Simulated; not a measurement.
# F8Ba2Ni2, a composed functional: a self-consistent calculation at fixed positions

Program: an electronic-structure code (development build), plane waves with its own PAW datasets. The cell is a known structure type with other elements put in, at an estimated volume. It was generated, and needn't be a real material.

## Input

Lengths are in Å, energies in eV and positions fractional. Keys for the starting density, mixing and convergence are left out.

```yaml
crystal:
  lattice:
    - [4.448683, 0.0, 0.0]
    - [2.224342, -6.943365, 0.0]
    - [0.0, 0.0, -5.517123]
  atoms:
    - { symbol: F, position: [0.9321, 0.1358, 0.965] }
    - { symbol: F, position: [0.0679, 0.8642, 0.465] }
    - { symbol: F, position: [0.4812, 0.0376, 0.6635] }
    - { symbol: F, position: [0.5188, 0.9624, 0.1635] }
    - { symbol: F, position: [0.302, 0.396, 0.7573] }
    - { symbol: F, position: [0.698, 0.604, 0.2573] }
    - { symbol: F, position: [0.3291, 0.3418, 0.245] }
    - { symbol: F, position: [0.6709, 0.6582, 0.745] }
    - { symbol: Ba, position: [0.137, 0.726, 0.0] }
    - { symbol: Ba, position: [0.863, 0.274, 0.5] }
    - { symbol: Ni, position: [0.4074, 0.1852, 0.9761] }
    - { symbol: Ni, position: [0.5926, 0.8148, 0.4761] }
kpoints:
  mp_grid: { grid: [4, 3, 3], shift: [0.5, 0.0, 0.5] }
magnetization:
  spin_polarized: false
scf:
  occupations: { method: fermi_dirac }
  lower_state_search: "off"
hamiltonian:
  pseudopotentials: { kind: paw }
  xc: { exchange: r2scan, correlation: pbe }
basis:
  ecutwfc: 500
```

## Result

- Free energy: -30107.8235 eV per cell, -2508.9853 eV per atom (its zero depends on the PAW datasets)
- Energy extrapolated to zero smearing: -30107.7154 eV per cell
- Valence electrons: 112
- k-points at the start of the run: 12
- Spin: not polarised

Electrons near each atom are the smooth valence density's integral over a sphere (radii in Å: F 0.96, Ba 1.40, Ni 1.38). The spheres may overlap, only waves up to 11 Å⁻¹ are summed, and the values aren't ionic charges.

| Atom | Electrons |
|---|---|
| F 1 | 6.72 |
| F 2 | 6.72 |
| F 3 | 6.78 |
| F 4 | 6.78 |
| F 5 | 6.77 |
| F 6 | 6.77 |
| F 7 | 6.79 |
| F 8 | 6.79 |
| Ba 9 | 7.32 |
| Ba 10 | 7.32 |
| Ni 11 | 18.05 |
| Ni 12 | 18.05 |

Long-wave Fourier components of the smooth valence density, as its integral over the cell times exp(-iG·r), in electrons:

| h k l | d, Å | Re | Im |
|---|---|---|---|
| 0 1 0 | 6.943 | 14.8 | 0.00 |
| 0 1 1 | 4.319 | 5.91 | -25.2 |
| 0 1 -1 | 4.319 | -5.91 | -25.2 |
| 1 0 0 | 4.237 | -29.2 | 0.00 |
| 1 1 0 | 4.237 | -29.2 | 0.00 |
| 0 2 0 | 3.472 | -20.8 | 0.00 |
| 1 0 1 | 3.360 | 3.22 | -17.0 |
| 1 0 -1 | 3.360 | -3.22 | -17.0 |
| 1 1 1 | 3.360 | -3.22 | 17.0 |
| 1 1 -1 | 3.360 | 3.22 | 17.0 |
| 1 2 0 | 3.208 | 11.8 | 0.00 |
| 1 -1 0 | 3.208 | 11.8 | 0.00 |
| 0 2 1 | 2.938 | 9.01 | -28.4 |
| 0 2 -1 | 2.938 | -9.01 | -28.4 |

This state isn't known to be the ground state.
